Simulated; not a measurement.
# Li2La2Cs2Se6, r2SCAN with spin-orbit coupling: a self-consistent calculation at fixed positions

Program: an electronic-structure code (development build), plane waves with its own PAW datasets. The cell is a known structure type with other elements put in, then strained and with its atoms displaced. It was generated, and needn't be a real material.

## Input

Lengths are in Å, energies in eV and positions fractional. Keys for the starting density, mixing and convergence are left out.

```yaml
crystal:
  lattice:
    - [4.247517, 0.015424, -0.006657]
    - [2.096192, -7.684992, -0.007642]
    - [0.017254, -0.006257, -11.024821]
  atoms:
    - { symbol: Li, position: [0.500939, 0.065057, 0.734807] }
    - { symbol: Li, position: [0.604685, 0.908625, 0.240735] }
    - { symbol: La, position: [0.997196, 0.03205, 0.01198] }
    - { symbol: La, position: [0.05918, 0.993216, 0.487237] }
    - { symbol: Cs, position: [0.837621, 0.510494, 0.735253] }
    - { symbol: Cs, position: [0.346563, 0.479398, 0.276371] }
    - { symbol: Se, position: [0.396695, 0.286943, 0.928338] }
    - { symbol: Se, position: [0.590296, 0.768452, 0.467812] }
    - { symbol: Se, position: [0.653274, 0.772795, 0.037577] }
    - { symbol: Se, position: [0.432936, 0.238677, 0.572172] }
    - { symbol: Se, position: [0.062809, 0.845032, 0.761265] }
    - { symbol: Se, position: [0.963796, 0.113897, 0.252715] }
kpoints:
  mp_grid: { grid: [5, 3, 2], shift: [0.5, 0.0, 0.5] }
magnetization:
  noncollinear: true
  spin_orbit: true
scf:
  occupations: { method: fermi_dirac, width: 0.0243 }
hamiltonian:
  pseudopotentials: { kind: paw_fr }
  xc: r2scan
basis:
  ecutwfc: 500
```

## Result

- Free energy: -57123.6304 eV per cell, -4760.3025 eV per atom (its zero depends on the PAW datasets)
- Energy extrapolated to zero smearing: -57123.6175 eV per cell
- Valence electrons: 142
- k-points at the start of the run: 15
- Spin: spinor wavefunctions, with every site's spin moment under 0.01 μB

Electrons near each atom are the smooth valence density's integral over a sphere (radii in Å: Li 1.40, La 1.40, Cs 1.40, Se 1.40). The spheres may overlap, only waves up to 11 Å⁻¹ are summed, and the values aren't ionic charges.

| Atom | Electrons |
|---|---|
| Li 1 | 2.92 |
| Li 2 | 2.79 |
| La 3 | 8.22 |
| La 4 | 8.35 |
| Cs 5 | 6.72 |
| Cs 6 | 6.68 |
| Se 7 | 14.99 |
| Se 8 | 15.23 |
| Se 9 | 15.02 |
| Se 10 | 15.09 |
| Se 11 | 14.96 |
| Se 12 | 15.25 |

Long-wave Fourier components of the smooth valence density, as its integral over the cell times exp(-iG·r), in electrons:

| h k l | d, Å | Re | Im |
|---|---|---|---|
| 0 0 1 | 11.025 | -1.45 | 5.37 |
| 0 1 0 | 7.692 | 29.3 | 1.21 |
| 0 1 1 | 6.312 | -3.56 | -6.52 |
| 0 1 -1 | 6.305 | 0.01 | 5.39 |
| 0 0 2 | 5.512 | 13.6 | 1.74 |
| 0 1 2 | 4.483 | 2.57 | 1.26 |
| 0 1 -2 | 4.478 | 4.09 | 7.78 |
| 1 0 0 | 4.102 | -8.39 | 1.81 |
| 1 1 0 | 4.087 | -1.91 | 6.74 |
| 1 0 1 | 3.848 | 16.7 | 0.55 |
| 0 2 0 | 3.846 | -28.9 | 8.68 |
| 1 0 -1 | 3.841 | -4.59 | 6.05 |
| 1 1 1 | 3.836 | -20.9 | -1.00 |
| 1 1 -1 | 3.828 | 17.5 | 12.0 |

This state isn't known to be the ground state.
